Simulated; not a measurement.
# Y2Ir4, PBE: a self-consistent calculation at fixed positions

Program: an electronic-structure code (development build), plane waves with its own PAW datasets. The cell matches entry 1523499 of the Crystallography Open Database, at 0.986 times its volume per atom.

## Input

Lengths are in Å, energies in eV and positions fractional. Keys for the starting density, mixing and convergence are left out.

```yaml
crystal:
  lattice:
    - [0.0, 3.744293, 3.744293]
    - [3.744293, 0.0, 3.744293]
    - [3.744293, 3.744293, 0.0]
  atoms:
    - { symbol: "Y", position: [0.0, 0.0, 0.0] }
    - { symbol: "Y", position: [0.25, 0.25, 0.25] }
    - { symbol: Ir, position: [0.625, 0.625, 0.625] }
    - { symbol: Ir, position: [0.125, 0.625, 0.625] }
    - { symbol: Ir, position: [0.625, 0.625, 0.125] }
    - { symbol: Ir, position: [0.625, 0.125, 0.625] }
kpoints:
  mp_grid: { grid: [4, 4, 4], shift: [0.0, 0.0, 0.0] }
magnetization:
  spin_polarized: false
scf:
  occupations: { method: fermi_dirac }
  lower_state_search: "off"
hamiltonian:
  pseudopotentials: { kind: paw }
  xc: pbe
basis:
  ecutwfc: 420
```

## Result

- Free energy: -55443.3430 eV per cell, -9240.5572 eV per atom (its zero depends on the PAW datasets)
- Energy extrapolated to zero smearing: -55443.2760 eV per cell
- Valence electrons: 90
- k-points at the start of the run: 8
- Spin: not polarised

Electrons near each atom are the smooth valence density's integral over a sphere (radii in Å: Y 1.40, Ir 1.40). The spheres may overlap, only waves up to 11 Å⁻¹ are summed, and the values aren't ionic charges.

| Atom | Electrons |
|---|---|
| Y 1 | 9.01 |
| Y 2 | 9.01 |
| Ir 3 | 16.21 |
| Ir 4 | 16.21 |
| Ir 5 | 16.21 |
| Ir 6 | 16.21 |

Long-wave Fourier components of the smooth valence density, as its integral over the cell times exp(-iG·r), in electrons:

| h k l | d, Å | Re | Im |
|---|---|---|---|
| 1 1 1 | 4.324 | -11.0 | -11.0 |
| 0 1 0 | 4.324 | -11.0 | 11.0 |
| 1 0 0 | 4.324 | -11.0 | 11.0 |
| 0 0 1 | 4.324 | -11.0 | 11.0 |
| 1 2 1 | 2.648 | 8.81 | 0.00 |
| 2 1 1 | 2.648 | 8.81 | 0.00 |
| 0 1 -1 | 2.648 | 8.81 | 0.00 |
| 1 0 -1 | 2.648 | 8.81 | 0.00 |
| 1 1 2 | 2.648 | 8.81 | 0.00 |
| 1 -1 0 | 2.648 | 8.81 | 0.00 |
| 0 2 1 | 2.258 | 13.4 | 13.4 |
| 1 2 2 | 2.258 | 13.4 | -13.4 |
| 2 0 1 | 2.258 | 13.4 | 13.4 |
| 2 1 2 | 2.258 | 13.4 | -13.4 |

This state isn't known to be the ground state.
